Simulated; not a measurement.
# Mg4Li4N4, PBE: a self-consistent calculation at fixed positions

Program: an electronic-structure code (development build), plane waves with its own PAW datasets. The cell is strained, with displaced atoms. It was generated, and needn't be a real material.

## Input

Lengths are in Å, energies in eV and positions fractional. Keys for the starting density, mixing and convergence are left out.

```yaml
crystal:
  lattice:
    - [7.06399, -0.060137, -0.161486]
    - [-0.02946, 3.333711, 0.029179]
    - [-0.113113, 0.041721, 5.177975]
  atoms:
    - { symbol: Mg, position: [0.141542, 0.254562, 0.009721] }
    - { symbol: Mg, position: [0.359177, 0.76684, 0.527022] }
    - { symbol: Mg, position: [0.650979, 0.253332, 0.482301] }
    - { symbol: Mg, position: [0.849722, 0.76969, 0.984116] }
    - { symbol: Li, position: [0.083428, 0.252676, 0.53373] }
    - { symbol: Li, position: [0.410815, 0.723446, 0.023853] }
    - { symbol: Li, position: [0.577333, 0.256453, 0.980065] }
    - { symbol: Li, position: [0.890073, 0.768402, 0.5022] }
    - { symbol: "N", position: [0.362873, 0.292753, 0.273528] }
    - { symbol: "N", position: [0.144451, 0.75688, 0.749154] }
    - { symbol: "N", position: [0.880459, 0.243362, 0.23023] }
    - { symbol: "N", position: [0.625342, 0.743681, 0.735112] }
kpoints:
  mp_grid: { grid: [3, 5, 4], shift: [0.5, 0.5, 0.0] }
magnetization:
  spin_polarized: false
scf:
  occupations: { method: fermi_dirac }
  lower_state_search: "off"
hamiltonian:
  pseudopotentials: { kind: paw }
  xc: pbe
basis:
  ecutwfc: 420
```

## Result

- Free energy: -10056.3457 eV per cell, -838.0288 eV per atom (its zero depends on the PAW datasets)
- Energy extrapolated to zero smearing: -10056.3456 eV per cell
- Valence electrons: 72
- k-points at the start of the run: 31
- Spin: not polarised

Electrons near each atom are the smooth valence density's integral over a sphere (radii in Å: Mg 1.40, Li 1.40, N 1.02). The spheres may overlap, only waves up to 11 Å⁻¹ are summed, and the values aren't ionic charges.

| Atom | Electrons |
|---|---|
| Mg 1 | 9.63 |
| Mg 2 | 9.82 |
| Mg 3 | 9.56 |
| Mg 4 | 9.67 |
| Li 5 | 3.59 |
| Li 6 | 3.51 |
| Li 7 | 3.37 |
| Li 8 | 3.42 |
| N 9 | 4.87 |
| N 10 | 4.88 |
| N 11 | 4.86 |
| N 12 | 4.91 |

Long-wave Fourier components of the smooth valence density, as the integral over the cell of the density times exp(-iG·r), in electrons:

| h k l | d, Å | Re | Im |
|---|---|---|---|
| 1 0 0 | 7.058 | -0.30 | 0.04 |
| 0 0 1 | 5.173 | -0.46 | 1.34 |
| 1 0 -1 | 4.264 | 12.5 | 0.45 |
| 1 0 1 | 4.087 | 13.8 | -0.39 |
| 2 0 0 | 3.529 | -5.77 | 0.47 |
| 0 1 0 | 3.333 | 0.25 | 0.03 |
| 1 -1 0 | 3.034 | 1.58 | 2.54 |
| 1 1 0 | 2.994 | 1.25 | -0.39 |
| 2 0 -1 | 2.978 | -11.3 | 0.28 |
| 2 0 1 | 2.857 | 12.0 | -0.72 |
| 0 1 1 | 2.823 | -15.9 | 0.71 |
| 0 1 -1 | 2.781 | 15.0 | -1.34 |
| 1 -1 -1 | 2.656 | 16.8 | 2.33 |
| 1 1 -1 | 2.596 | -17.0 | 1.51 |

This state isn't known to be the ground state.
